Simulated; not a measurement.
# EuGe2Pd2, PBE +U: a self-consistent calculation at fixed positions

Program: an electronic-structure code (development build), plane waves with its own PAW datasets. The cell is a known structure type with other elements put in, then strained and with its atoms displaced. It was generated, and needn't be a real material.

## Input

Lengths are in Å, energies in eV and positions fractional. Keys for the starting density, mixing and convergence are left out.

```yaml
crystal:
  lattice:
    - [-0.005598, 4.502909, 0.001195]
    - [4.455179, -0.005598, -0.004992]
    - [2.230618, 2.247261, -5.24223]
  atoms:
    - { symbol: Eu, position: [0.978959, 0.998169, 0.013989] }
    - { symbol: Ge, position: [0.407268, 0.409572, 0.250638] }
    - { symbol: Ge, position: [0.653836, 0.624935, 0.734578] }
    - { symbol: Pd, position: [0.769561, 0.255964, 0.51183] }
    - { symbol: Pd, position: [0.292927, 0.734996, 0.488195] }
kpoints:
  mp_grid: { grid: [4, 5, 4], shift: [0.5, 0.0, 0.5] }
magnetization:
  spin_polarized: true
scf:
  occupations: { method: fermi_dirac, width: 0.1361 }
hamiltonian:
  pseudopotentials: { kind: paw }
  xc: pbe
  hubbard:
    projectors: all-electron-ortho-atomic
    sites:
      - { species: Eu, l: f, u_eff: 5.29 }
      - { species: Pd, l: d, u_eff: 1.71 }
basis:
  ecutwfc: 420
```

## Result

- Free energy: -31304.1487 eV per cell, -6260.8297 eV per atom (its zero depends on the PAW datasets)
- Energy extrapolated to zero smearing: -31304.0602 eV per cell
- Valence electrons: 81
- k-points at the start of the run: 40
- Spin: collinear
- Total spin moment of the cell: about 7.2 μB

Electrons near each atom are the smooth valence density's integral over a sphere (radii in Å: Eu 1.40, Ge 1.40, Pd 1.40). The spheres may overlap, only waves up to 11 Å⁻¹ are summed, and the values aren't ionic charges. The spin moments are the program's own, from other spheres that don't overlap.

| Atom | Electrons | Spin moment, μB |
|---|---|---|
| Eu 1 | 14.80 | 6.91 |
| Ge 2 | 13.02 | 0.00 |
| Ge 3 | 13.00 | 0.00 |
| Pd 4 | 17.38 | 0.01 |
| Pd 5 | 17.38 | 0.01 |

Long-wave Fourier components of the smooth valence density, as its integral over the cell times exp(-iG·r), in electrons:

| h k l | d, Å | Re | Im |
|---|---|---|---|
| 0 0 1 | 5.240 | -18.5 | -1.26 |
| 1 0 0 | 4.138 | -5.71 | 5.11 |
| 1 0 1 | 4.136 | -2.55 | 2.73 |
| 0 1 1 | 4.103 | 3.01 | 0.00 |
| 0 1 0 | 4.097 | -7.06 | 1.97 |
| 1 -1 0 | 3.171 | 6.36 | 4.98 |
| 1 1 1 | 3.163 | 5.20 | -0.29 |
| 1 0 -1 | 2.761 | 25.1 | -1.82 |
| 1 0 2 | 2.760 | 24.9 | -2.13 |
| 0 1 2 | 2.752 | 19.6 | -1.85 |
| 0 1 -1 | 2.746 | 20.8 | -0.98 |
| 1 -1 -1 | 2.715 | 26.5 | -2.50 |
| 1 -1 1 | 2.711 | 30.6 | -4.52 |
| 1 1 2 | 2.709 | 25.9 | -3.00 |

This state isn't known to be the ground state.
